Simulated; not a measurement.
# Li6Pr2Bi4, PBE: a self-consistent calculation at fixed positions

Program: an electronic-structure code (development build), plane waves with its own PAW datasets. The cell is strained, with displaced atoms. It was generated, and needn't be a real material.

## Input

Lengths are in Å, energies in eV and positions fractional. Keys for the starting density, mixing and convergence are left out.

```yaml
crystal:
  lattice:
    - [7.1423, 4.135716, 0.07431]
    - [-2.390625, 4.15279, -0.072955]
    - [2.493137, 4.077776, 7.431793]
  atoms:
    - { symbol: Li, position: [0.343583, 0.688818, 0.627858] }
    - { symbol: Li, position: [0.876457, 0.214469, 0.618177] }
    - { symbol: Li, position: [0.129506, 0.815223, 0.357456] }
    - { symbol: Li, position: [0.640976, 0.312299, 0.382058] }
    - { symbol: Li, position: [0.246817, 0.23816, 0.504951] }
    - { symbol: Li, position: [0.792532, 0.751932, 0.486783] }
    - { symbol: Pr, position: [0.989053, 0.954989, 0.995641] }
    - { symbol: Pr, position: [0.483815, 0.509912, 0.005269] }
    - { symbol: Bi, position: [0.081845, 0.363421, 0.257392] }
    - { symbol: Bi, position: [0.516147, 0.8163, 0.256316] }
    - { symbol: Bi, position: [0.451718, 0.05555, 0.756972] }
    - { symbol: Bi, position: [0.956684, 0.654336, 0.754951] }
kpoints:
  mp_grid: { grid: [3, 4, 3], shift: [0.0, 0.0, 0.0] }
magnetization:
  spin_polarized: false
scf:
  occupations: { method: fermi_dirac }
  lower_state_search: "off"
hamiltonian:
  pseudopotentials: { kind: paw }
  xc: pbe
basis:
  ecutwfc: 420
```

## Result

- Free energy: -64689.1266 eV per cell, -5390.7605 eV per atom (its zero depends on the PAW datasets)
- Energy extrapolated to zero smearing: -64688.5855 eV per cell
- Valence electrons: 104
- k-points at the start of the run: 19
- Spin: not polarised

Electrons near each atom are the smooth valence density's integral over a sphere (radii in Å: Li 1.40, Pr 1.40, Bi 1.40). The spheres may overlap, only waves up to 11 Å⁻¹ are summed, and the values aren't ionic charges.

| Atom | Electrons |
|---|---|
| Li 1 | 2.74 |
| Li 2 | 2.73 |
| Li 3 | 2.87 |
| Li 4 | 2.60 |
| Li 5 | 2.55 |
| Li 6 | 2.50 |
| Pr 7 | 10.38 |
| Pr 8 | 10.45 |
| Bi 9 | 13.08 |
| Bi 10 | 13.01 |
| Bi 11 | 13.01 |
| Bi 12 | 13.03 |

Long-wave Fourier components of the smooth valence density, as its integral over the cell times exp(-iG·r), in electrons:

| h k l | d, Å | Re | Im |
|---|---|---|---|
| 0 0 1 | 7.428 | 9.12 | -0.35 |
| 1 0 1 | 7.270 | -5.54 | 2.11 |
| 1 0 0 | 7.159 | -0.24 | -6.30 |
| 0 1 0 | 4.601 | 0.95 | 10.1 |
| 0 1 1 | 4.518 | -3.04 | 10.6 |
| 1 0 2 | 4.281 | 1.10 | 5.47 |
| 1 0 -1 | 4.212 | 2.47 | -1.97 |
| 1 1 1 | 4.148 | -3.89 | 0.04 |
| 1 -1 0 | 4.137 | -1.50 | 2.70 |
| 2 0 1 | 4.126 | -7.95 | 4.31 |
| 0 0 2 | 3.714 | -20.4 | 3.22 |
| 1 -1 1 | 3.671 | 41.1 | -7.33 |
| 1 1 0 | 3.649 | -13.3 | -2.10 |
| 2 0 2 | 3.635 | -12.1 | 5.86 |

This state isn't known to be the ground state.
